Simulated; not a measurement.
# P2Se2U2, PBEsol: a self-consistent calculation at fixed positions

Program: an electronic-structure code (development build), plane waves with its own PAW datasets. The cell matches entry 9008342 of the Crystallography Open Database, at 1.013 times its volume per atom.

## Input

Lengths are in Å, energies in eV and positions fractional. Keys for the starting density, mixing and convergence are left out.

```yaml
crystal:
  lattice:
    - [3.968585, 0.0, 0.0]
    - [0.0, 3.968585, 0.0]
    - [0.0, 0.0, 8.22143]
  atoms:
    - { symbol: P, position: [0.0, 0.0, 0.0] }
    - { symbol: P, position: [0.5, 0.5, 0.0] }
    - { symbol: Se, position: [0.5, 0.0, 0.6435] }
    - { symbol: Se, position: [0.0, 0.5, 0.3565] }
    - { symbol: U, position: [0.5, 0.0, 0.261] }
    - { symbol: U, position: [0.0, 0.5, 0.739] }
kpoints:
  mp_grid: { grid: [5, 5, 3], shift: [0.5, 0.5, 0.5] }
magnetization:
  spin_polarized: false
scf:
  occupations: { method: fermi_dirac }
  lower_state_search: "off"
hamiltonian:
  pseudopotentials: { kind: paw }
  xc: pbesol
basis:
  ecutwfc: 420
```

## Result

- Free energy: -40145.9543 eV per cell, -6690.9924 eV per atom (its zero depends on the PAW datasets)
- Energy extrapolated to zero smearing: -40145.6677 eV per cell
- Valence electrons: 70
- k-points at the start of the run: 12
- Spin: not polarised

Electrons near each atom are the smooth valence density's integral over a sphere (radii in Å: P 1.39, Se 1.40, U 1.40). The spheres may overlap, only waves up to 11 Å⁻¹ are summed, and the values aren't ionic charges.

| Atom | Electrons |
|---|---|
| P 1 | 4.42 |
| P 2 | 4.42 |
| Se 3 | 15.15 |
| Se 4 | 15.15 |
| U 5 | 10.86 |
| U 6 | 10.86 |

Long-wave Fourier components of the smooth valence density, as the integral over the cell of the density times exp(-iG·r), in electrons:

| h k l | d, Å | Re | Im |
|---|---|---|---|
| 0 0 1 | 8.221 | -11.6 | 0.00 |
| 0 0 2 | 4.111 | -16.4 | 0.00 |
| 0 1 1 | 3.574 | 0.00 | 4.92 |
| 0 1 -1 | 3.574 | 0.00 | -4.92 |
| 1 0 1 | 3.574 | 0.00 | -4.92 |
| 1 0 -1 | 3.574 | 0.00 | 4.92 |
| 0 1 2 | 2.855 | 0.00 | -19.2 |
| 0 1 -2 | 2.855 | 0.00 | 19.2 |
| 1 0 2 | 2.855 | 0.00 | 19.2 |
| 1 0 -2 | 2.855 | 0.00 | -19.2 |
| 1 1 0 | 2.806 | -27.4 | 0.00 |
| 1 -1 0 | 2.806 | -27.4 | 0.00 |
| 0 0 3 | 2.740 | 23.0 | 0.00 |
| 1 1 1 | 2.656 | 15.5 | 0.00 |

This state isn't known to be the ground state.
